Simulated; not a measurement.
# Ir4Sb8, PBE: a self-consistent calculation at fixed positions

Program: an electronic-structure code (development build), plane waves with its own PAW datasets. The cell is a known structure type with other elements put in, then strained and with its atoms displaced. It was generated, and needn't be a real material.

## Input

Lengths are in Å, energies in eV and positions fractional. Keys for the starting density, mixing and convergence are left out.

```yaml
crystal:
  lattice:
    - [6.814128, -0.106608, -0.04361]
    - [-0.106903, 6.497744, 0.054643]
    - [-2.770823, 0.093657, 6.185179]
  atoms:
    - { symbol: Ir, position: [0.283398, 0.022275, 0.271453] }
    - { symbol: Ir, position: [0.713752, 0.50206, 0.203759] }
    - { symbol: Ir, position: [0.717927, 0.994431, 0.698999] }
    - { symbol: Ir, position: [0.292404, 0.495527, 0.791452] }
    - { symbol: Sb, position: [0.313981, 0.353618, 0.177003] }
    - { symbol: Sb, position: [0.676601, 0.852782, 0.327847] }
    - { symbol: Sb, position: [0.663574, 0.64903, 0.818312] }
    - { symbol: Sb, position: [0.329924, 0.134718, 0.681569] }
    - { symbol: Sb, position: [0.147821, 0.634622, 0.370492] }
    - { symbol: Sb, position: [0.855892, 0.123456, 0.146742] }
    - { symbol: Sb, position: [0.865261, 0.366661, 0.636897] }
    - { symbol: Sb, position: [0.144675, 0.874152, 0.874464] }
kpoints:
  mp_grid: { grid: [3, 3, 3], shift: [0.5, 0.5, 0.0] }
magnetization:
  spin_polarized: false
scf:
  occupations: { method: fermi_dirac }
  lower_state_search: "off"
hamiltonian:
  pseudopotentials: { kind: paw }
  xc: pbe
basis:
  ecutwfc: 420
```

## Result

- Free energy: -99618.9483 eV per cell, -8301.5790 eV per atom (its zero depends on the PAW datasets)
- Energy extrapolated to zero smearing: -99618.9324 eV per cell
- Valence electrons: 188
- k-points at the start of the run: 14
- Spin: not polarised

Electrons near each atom are the smooth valence density's integral over a sphere (radii in Å: Ir 1.40, Sb 1.40). The spheres may overlap, only waves up to 11 Å⁻¹ are summed, and the values aren't ionic charges.

| Atom | Electrons |
|---|---|
| Ir 1 | 16.24 |
| Ir 2 | 16.03 |
| Ir 3 | 16.11 |
| Ir 4 | 16.06 |
| Sb 5 | 13.48 |
| Sb 6 | 13.31 |
| Sb 7 | 13.34 |
| Sb 8 | 13.23 |
| Sb 9 | 13.13 |
| Sb 10 | 13.15 |
| Sb 11 | 13.13 |
| Sb 12 | 13.18 |

Long-wave Fourier components of the smooth valence density, as the integral over the cell of the density times exp(-iG·r), in electrons:

| h k l | d, Å | Re | Im |
|---|---|---|---|
| 0 1 0 | 6.495 | 1.76 | -0.83 |
| 1 0 0 | 6.200 | -4.91 | -1.09 |
| 0 0 1 | 6.167 | 0.67 | -0.72 |
| 1 0 -1 | 5.713 | -0.55 | -1.49 |
| 1 -1 0 | 4.536 | 9.80 | 1.75 |
| 0 1 1 | 4.509 | -6.53 | -1.08 |
| 0 1 -1 | 4.436 | -2.63 | 0.46 |
| 1 1 0 | 4.435 | -7.76 | -0.71 |
| 1 -1 -1 | 4.368 | 31.4 | -2.47 |
| 1 1 -1 | 4.215 | 28.1 | -4.02 |
| 1 0 1 | 3.676 | -0.87 | -4.85 |
| 2 0 -1 | 3.390 | 0.50 | -4.53 |
| 1 0 -2 | 3.374 | -6.74 | 0.59 |
| 0 2 0 | 3.247 | 31.4 | -2.11 |

This state isn't known to be the ground state.
